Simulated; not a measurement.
# HfFe3Si2, a composed functional: a self-consistent calculation at fixed positions

Program: an electronic-structure code (development build), plane waves with its own PAW datasets. The cell is a known structure type with other elements put in, at an estimated volume. It was generated, and needn't be a real material.

## Input

Lengths are in Å, energies in eV and positions fractional. Keys for the starting density, mixing and convergence are left out.

```yaml
crystal:
  lattice:
    - [2.700724, 4.677786, 0.0]
    - [-2.700724, 4.677786, 0.0]
    - [0.0, 0.0, 3.204937]
  atoms:
    - { symbol: Hf, position: [0.0, 0.0, 0.0] }
    - { symbol: Fe, position: [0.5, 0.5, 0.5] }
    - { symbol: Fe, position: [0.5, 0.0, 0.5] }
    - { symbol: Fe, position: [0.0, 0.5, 0.5] }
    - { symbol: Si, position: [0.3333, 0.3334, 0.0] }
    - { symbol: Si, position: [0.6666, 0.6667, 0.0] }
kpoints:
  mp_grid: { grid: [2, 2, 4], shift: [0, 0, 0] }
magnetization:
  spin_polarized: false
scf:
  occupations: { method: fermi_dirac, width: 0.0234 }
hamiltonian:
  pseudopotentials: { kind: paw }
  xc: { exchange: pbe, correlation: pbe, exx: { coeff: 0.303 } }
basis:
  ecutwfc: 420
```

## Result

The hybrid ran on the mesh above. Its free energy and density were then corrected to a 4×4×6 mesh, by adding the change that a PBE run showed between the two meshes.

- Free energy: -30427.4029 eV per cell, -5071.2338 eV per atom (its zero depends on the PAW datasets)
- Valence electrons: 82
- k-points at the start of the run: 9
- Spin: not polarised

Electrons near each atom are the smooth valence density's integral over a sphere (radii in Å: Hf 1.40, Fe 1.40, Si 1.40). The spheres may overlap, only waves up to 11 Å⁻¹ are summed, and the values aren't ionic charges.

| Atom | Electrons |
|---|---|
| Hf 1 | 23.63 |
| Fe 2 | 16.38 |
| Fe 3 | 16.38 |
| Fe 4 | 16.38 |
| Si 5 | 4.28 |
| Si 6 | 4.28 |

Long-wave Fourier components of the smooth valence density, as its integral over the cell times exp(-iG·r), in electrons:

| h k l | d, Å | Re | Im |
|---|---|---|---|
| 0 1 0 | 4.678 | 5.29 | 0.00 |
| 1 0 0 | 4.678 | 5.29 | 0.00 |
| 1 1 0 | 4.678 | 5.29 | 0.00 |
| 0 0 1 | 3.205 | -15.5 | 0.00 |
| 1 -1 0 | 2.701 | 6.73 | 0.00 |
| 1 2 0 | 2.701 | 6.73 | 0.00 |
| 2 1 0 | 2.701 | 6.73 | 0.00 |
| 0 1 1 | 2.644 | 25.6 | 0.00 |
| 0 1 -1 | 2.644 | 25.6 | 0.00 |
| 1 0 1 | 2.644 | 25.6 | 0.00 |
| 1 0 -1 | 2.644 | 25.6 | 0.00 |
| 1 1 1 | 2.644 | 25.6 | 0.00 |
| 1 1 -1 | 2.644 | 25.6 | 0.00 |
| 0 2 0 | 2.339 | 42.7 | 0.00 |

This state isn't known to be the ground state.
